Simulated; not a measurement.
# Ba2FeMoO6, a composed functional: a self-consistent calculation at fixed positions

Program: an electronic-structure code (development build), plane waves with its own PAW datasets. The cell is strained, with displaced atoms. It was generated, and needn't be a real material.

## Input

Lengths are in Å, energies in eV and positions fractional. Keys for the starting density, mixing and convergence are left out.

```yaml
crystal:
  lattice:
    - [0.009661, 3.989376, 4.036]
    - [4.064192, -0.019583, 4.065243]
    - [4.038211, 3.992638, 0.006399]
  atoms:
    - { symbol: Ba, position: [0.270441, 0.245466, 0.225343] }
    - { symbol: Ba, position: [0.774629, 0.794404, 0.727969] }
    - { symbol: Fe, position: [0.49958, 0.504312, 0.479018] }
    - { symbol: Mo, position: [0.996331, 0.02469, 0.019106] }
    - { symbol: O, position: [0.750693, 0.292998, 0.212996] }
    - { symbol: O, position: [0.236986, 0.736419, 0.258759] }
    - { symbol: O, position: [0.269994, 0.74665, 0.7383] }
    - { symbol: O, position: [0.740179, 0.262056, 0.759983] }
    - { symbol: O, position: [0.224795, 0.233256, 0.780406] }
    - { symbol: O, position: [0.761927, 0.765649, 0.251903] }
kpoints:
  mp_grid: { grid: [4, 4, 4], shift: [0.5, 0.0, 0.5] }
magnetization:
  spin_polarized: false
scf:
  occupations: { method: cold, width: 0.1781 }
  lower_state_search: "off"
hamiltonian:
  pseudopotentials: { kind: paw }
  xc: { exchange: { rpw86: 0.73, rpbe: 0.27 }, correlation: lyp }
basis:
  ecutwfc: 420
```

## Result

- Free energy: -24906.0655 eV per cell, -2490.6065 eV per atom (its zero depends on the PAW datasets)
- Energy extrapolated to zero smearing: -24906.0655 eV per cell
- Valence electrons: 86
- k-points at the start of the run: 32
- Spin: not polarised

Electrons near each atom are the smooth valence density's integral over a sphere (radii in Å: Ba 1.40, Fe 1.40, Mo 1.40, O 0.95). The spheres may overlap, only waves up to 11 Å⁻¹ are summed, and the values aren't ionic charges.

| Atom | Electrons |
|---|---|
| Ba 1 | 7.43 |
| Ba 2 | 7.44 |
| Fe 3 | 15.97 |
| Mo 4 | 13.57 |
| O 5 | 5.78 |
| O 6 | 5.75 |
| O 7 | 5.65 |
| O 8 | 5.69 |
| O 9 | 5.82 |
| O 10 | 5.69 |

Long-wave Fourier components of the smooth valence density, as its integral over the cell times exp(-iG·r), in electrons:

| h k l | d, Å | Re | Im |
|---|---|---|---|
| 0 1 0 | 4.684 | -2.77 | -1.16 |
| 1 1 1 | 4.653 | -3.19 | -3.62 |
| 0 0 1 | 4.644 | -1.22 | -2.88 |
| 1 0 0 | 4.639 | -2.35 | 0.30 |
| 1 1 0 | 4.047 | 22.7 | -0.43 |
| 0 1 1 | 4.046 | 21.8 | -3.36 |
| 1 0 1 | 4.001 | 21.9 | 0.89 |
| 1 2 1 | 2.874 | 14.9 | -1.38 |
| 0 1 -1 | 2.853 | 14.9 | -7.47 |
| 1 -1 0 | 2.851 | 15.6 | 0.76 |
| 1 0 -1 | 2.849 | 15.6 | -0.35 |
| 1 1 2 | 2.839 | 14.6 | -1.84 |
| 2 1 1 | 2.837 | 15.3 | -3.50 |
| 1 2 0 | 2.449 | -11.0 | -0.39 |

This state isn't known to be the ground state.
